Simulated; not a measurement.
# Si2PdLi4, PBE: a self-consistent calculation at fixed positions

Program: an electronic-structure code (development build), plane waves with its own PAW datasets. The cell is a known structure type with other elements put in, then strained and with its atoms displaced. It was generated, and needn't be a real material.

## Input

Lengths are in Å, energies in eV and positions fractional. Keys for the starting density, mixing and convergence are left out.

```yaml
crystal:
  lattice:
    - [4.471189, 0.013873, 0.001579]
    - [-2.22358, 3.857815, 0.007693]
    - [-2.229427, 1.294724, 6.166369]
  atoms:
    - { symbol: Si, position: [0.459642, 0.632034, 0.227266] }
    - { symbol: Si, position: [0.272731, 0.736931, 0.787556] }
    - { symbol: Pd, position: [0.136171, 0.872853, 0.398923] }
    - { symbol: Li, position: [0.832979, 0.186306, 0.46853] }
    - { symbol: Li, position: [0.70687, 0.257254, 0.079543] }
    - { symbol: Li, position: [0.034891, 0.03139, 0.998504] }
    - { symbol: Li, position: [0.535336, 0.452534, 0.561957] }
kpoints:
  mp_grid: { grid: [5, 5, 3], shift: [0.5, 0.0, 0.5] }
magnetization:
  spin_polarized: false
scf:
  occupations: { method: fermi_dirac }
  lower_state_search: "off"
hamiltonian:
  pseudopotentials: { kind: paw }
  xc: pbe
basis:
  ecutwfc: 420
```

## Result

- Free energy: -9064.8842 eV per cell, -1294.9835 eV per atom (its zero depends on the PAW datasets)
- Energy extrapolated to zero smearing: -9064.8552 eV per cell
- Valence electrons: 38
- k-points at the start of the run: 38
- Spin: not polarised

Electrons near each atom are the smooth valence density's integral over a sphere (radii in Å: Si 1.40, Pd 1.40, Li 1.40). The spheres may overlap, only waves up to 11 Å⁻¹ are summed, and the values aren't ionic charges.

| Atom | Electrons |
|---|---|
| Si 1 | 3.23 |
| Si 2 | 3.10 |
| Pd 3 | 17.38 |
| Li 4 | 2.86 |
| Li 5 | 2.79 |
| Li 6 | 2.83 |
| Li 7 | 3.12 |

Long-wave Fourier components of the smooth valence density, as its integral over the cell times exp(-iG·r), in electrons:

| h k l | d, Å | Re | Im |
|---|---|---|---|
| 0 0 1 | 6.164 | -12.0 | -10.4 |
| 1 0 0 | 3.800 | 7.39 | -8.65 |
| 1 -1 -1 | 3.780 | 6.92 | 9.88 |
| 0 1 0 | 3.780 | 8.90 | 7.75 |
| 1 0 -1 | 3.575 | -1.21 | 11.2 |
| 0 1 1 | 3.571 | -0.46 | -12.2 |
| 1 -1 0 | 3.560 | -1.21 | -11.4 |
| 0 0 2 | 3.082 | 7.41 | 9.45 |
| 1 0 1 | 2.976 | -7.57 | 1.69 |
| 1 -1 -2 | 2.965 | -8.28 | -2.58 |
| 0 1 -1 | 2.959 | -7.56 | -1.16 |
| 0 1 2 | 2.678 | -4.75 | 6.61 |
| 1 0 -2 | 2.674 | -5.11 | -8.08 |
| 1 -1 1 | 2.668 | -4.88 | 8.63 |

This state isn't known to be the ground state.
